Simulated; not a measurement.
# Te4In4Br4, r2SCAN: a self-consistent calculation at fixed positions

Program: an electronic-structure code (development build), plane waves with its own PAW datasets. The cell is strained, with displaced atoms. It was generated, and needn't be a real material.

## Input

Lengths are in Å, energies in eV and positions fractional. Keys for the starting density, mixing and convergence are left out.

```yaml
crystal:
  lattice:
    - [7.332596, 0.014537, -0.001711]
    - [0.014986, 7.552834, 0.016194]
    - [3.473461, 0.02269, 7.38419]
  atoms:
    - { symbol: Te, position: [0.768926, 0.127472, 0.436484] }
    - { symbol: Te, position: [0.714345, 0.618621, 0.058565] }
    - { symbol: Te, position: [0.228131, 0.869888, 0.559554] }
    - { symbol: Te, position: [0.291117, 0.377961, 0.932873] }
    - { symbol: In, position: [0.860754, 0.293934, 0.121811] }
    - { symbol: In, position: [0.644067, 0.797104, 0.390314] }
    - { symbol: In, position: [0.140776, 0.700176, 0.875798] }
    - { symbol: In, position: [0.344937, 0.187299, 0.619408] }
    - { symbol: Br, position: [0.78307, 0.093491, 0.915666] }
    - { symbol: Br, position: [0.732465, 0.603697, 0.575772] }
    - { symbol: Br, position: [0.231188, 0.8988, 0.071074] }
    - { symbol: Br, position: [0.276122, 0.389351, 0.410919] }
kpoints:
  mp_grid: { grid: [3, 3, 3], shift: [0.5, 0.5, 0.5] }
magnetization:
  spin_polarized: false
scf:
  occupations: { method: fermi_dirac }
  lower_state_search: "off"
hamiltonian:
  pseudopotentials: { kind: paw }
  xc: r2scan
basis:
  ecutwfc: 500
```

## Result

- Free energy: -61606.1120 eV per cell, -5133.8427 eV per atom (its zero depends on the PAW datasets)
- Energy extrapolated to zero smearing: -61606.1120 eV per cell
- Valence electrons: 144
- k-points at the start of the run: 14
- Spin: not polarised

Electrons near each atom are the smooth valence density's integral over a sphere (radii in Å: Te 1.40, In 1.40, Br 1.40). The spheres may overlap, only waves up to 11 Å⁻¹ are summed, and the values aren't ionic charges.

| Atom | Electrons |
|---|---|
| Te 1 | 14.19 |
| Te 2 | 14.10 |
| Te 3 | 14.20 |
| Te 4 | 14.11 |
| In 5 | 11.46 |
| In 6 | 11.52 |
| In 7 | 11.48 |
| In 8 | 11.49 |
| Br 9 | 6.12 |
| Br 10 | 6.17 |
| Br 11 | 6.12 |
| Br 12 | 6.12 |

Long-wave Fourier components of the smooth valence density, as the integral over the cell of the density times exp(-iG·r), in electrons:

| h k l | d, Å | Re | Im |
|---|---|---|---|
| 0 1 0 | 7.553 | 0.48 | 0.21 |
| 0 0 1 | 7.385 | -0.71 | 1.02 |
| 1 0 0 | 6.636 | -1.74 | -0.42 |
| 1 0 1 | 6.498 | 47.4 | 0.30 |
| 0 1 1 | 5.292 | -30.9 | -0.27 |
| 0 1 -1 | 5.269 | -27.5 | -1.18 |
| 1 1 0 | 4.989 | 1.72 | -1.14 |
| 1 -1 0 | 4.981 | 0.95 | -0.38 |
| 1 1 1 | 4.939 | -14.7 | 0.06 |
| 1 -1 1 | 4.912 | 20.3 | 0.51 |
| 1 0 -1 | 4.138 | -18.0 | -0.26 |
| 1 0 2 | 4.038 | -3.04 | 0.69 |
| 0 2 0 | 3.776 | -23.7 | -1.66 |
| 0 0 2 | 3.692 | 42.5 | 1.84 |

This state isn't known to be the ground state.
